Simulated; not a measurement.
# Fe4Se20Si6, r2SCAN: a self-consistent calculation at fixed positions

Program: an electronic-structure code (development build), plane waves with its own PAW datasets. The cell is a stack of two films. It was generated, and needn't be a real material.

## Input

Lengths are in Å, energies in eV and positions fractional. Keys for the starting density, mixing and convergence are left out.

```yaml
crystal:
  lattice:
    - [5.828658, -0.015547, -0.063702]
    - [0.01519, -5.694527, -0.061814]
    - [-0.23412, 0.232519, 21.412979]
  atoms:
    - { symbol: Fe, position: [0.64003, 0.307347, 0.063286] }
    - { symbol: Fe, position: [0.138468, 0.813831, 0.063473] }
    - { symbol: Fe, position: [0.128579, 0.31287, 0.190986] }
    - { symbol: Fe, position: [0.638301, 0.802558, 0.193109] }
    - { symbol: Se, position: [0.018082, 0.689431, 0.162234] }
    - { symbol: Se, position: [0.756823, 0.179857, 0.221272] }
    - { symbol: Se, position: [0.521354, 0.917235, 0.090462] }
    - { symbol: Se, position: [0.256714, 0.423227, 0.034255] }
    - { symbol: Se, position: [0.248426, 0.911767, 0.222111] }
    - { symbol: Se, position: [0.523634, 0.416703, 0.1641] }
    - { symbol: Se, position: [0.75836, 0.682432, 0.033893] }
    - { symbol: Se, position: [0.023585, 0.191856, 0.094307] }
    - { symbol: Se, position: [0.777012, 0.865881, 0.339735] }
    - { symbol: Se, position: [0.273903, 0.358151, 0.568773] }
    - { symbol: Se, position: [0.770551, 0.865016, 0.801411] }
    - { symbol: Se, position: [0.525171, 0.459738, 0.336503] }
    - { symbol: Se, position: [0.037084, 0.966556, 0.571105] }
    - { symbol: Se, position: [0.529506, 0.46201, 0.803805] }
    - { symbol: Se, position: [0.268494, 0.950518, 0.337732] }
    - { symbol: Se, position: [0.771498, 0.466379, 0.572698] }
    - { symbol: Se, position: [0.266597, 0.966366, 0.801766] }
    - { symbol: Se, position: [0.028659, 0.367666, 0.337942] }
    - { symbol: Se, position: [0.535691, 0.851132, 0.5729] }
    - { symbol: Se, position: [0.022265, 0.362244, 0.805945] }
    - { symbol: Si, position: [0.151592, 0.160108, 0.456059] }
    - { symbol: Si, position: [0.656594, 0.660337, 0.686973] }
    - { symbol: Si, position: [0.158615, 0.153808, 0.920985] }
    - { symbol: Si, position: [0.650115, 0.676974, 0.454893] }
    - { symbol: Si, position: [0.144213, 0.168521, 0.688889] }
    - { symbol: Si, position: [0.660153, 0.674218, 0.918148] }
kpoints:
  mp_grid: { grid: [3, 3, 1], shift: [0.5, 0.0, 0.5] }
magnetization:
  spin_polarized: false
scf:
  occupations: { method: gaussian, width: 0.0161 }
  lower_state_search: "off"
hamiltonian:
  pseudopotentials: { kind: paw }
  xc: r2scan
basis:
  ecutwfc: 500
```

## Result

- Free energy: -131322.6198 eV per cell, -4377.4207 eV per atom (its zero depends on the PAW datasets)
- Energy extrapolated to zero smearing: -131322.6179 eV per cell
- Valence electrons: 408
- k-points at the start of the run: 5
- Spin: not polarised

Electrons near each atom are the smooth valence density's integral over a sphere (radii in Å: Fe 1.40, Se 1.40, Si 1.40). The spheres may overlap, only waves up to 11 Å⁻¹ are summed, and the values aren't ionic charges.

| Atom | Electrons |
|---|---|
| Fe 1 | 15.95 |
| Fe 2 | 15.97 |
| Fe 3 | 15.99 |
| Fe 4 | 15.94 |
| Se 5 | 15.45 |
| Se 6 | 15.28 |
| Se 7 | 15.34 |
| Se 8 | 15.19 |
| Se 9 | 15.32 |
| Se 10 | 15.35 |
| Se 11 | 15.33 |
| Se 12 | 15.40 |
| Se 13 | 14.74 |
| Se 14 | 14.80 |
| Se 15 | 14.78 |
| Se 16 | 14.73 |
| Se 17 | 14.80 |
| Se 18 | 14.76 |
| Se 19 | 14.82 |
| Se 20 | 14.81 |
| Se 21 | 14.78 |
| Se 22 | 14.75 |
| Se 23 | 14.83 |
| Se 24 | 14.76 |
| Si 25 | 2.67 |
| Si 26 | 2.70 |
| Si 27 | 2.60 |
| Si 28 | 2.61 |
| Si 29 | 2.66 |
| Si 30 | 2.74 |

Long-wave Fourier components of the smooth valence density, as its integral over the cell times exp(-iG·r), in electrons:

| h k l | d, Å | Re | Im |
|---|---|---|---|
| 0 0 1 | 21.405 | 46.9 | -82.2 |
| 0 0 2 | 10.703 | -37.1 | -71.9 |
| 0 0 3 | 7.135 | -43.6 | -17.5 |
| 1 0 0 | 5.828 | 2.74 | 1.25 |
| 0 1 0 | 5.694 | -1.03 | 1.90 |
| 1 0 -1 | 5.654 | 1.18 | 2.53 |
| 1 0 1 | 5.592 | 0.08 | -1.07 |
| 0 1 -1 | 5.532 | -7.35 | 8.90 |
| 0 1 1 | 5.473 | -10.3 | -5.13 |
| 0 0 4 | 5.351 | -25.9 | -139 |
| 1 0 -2 | 5.165 | -2.16 | -1.64 |
| 0 1 -2 | 5.072 | -17.4 | 3.94 |
| 1 0 2 | 5.072 | -0.46 | -1.61 |
| 0 1 2 | 4.982 | -16.7 | 6.52 |

This state isn't known to be the ground state.
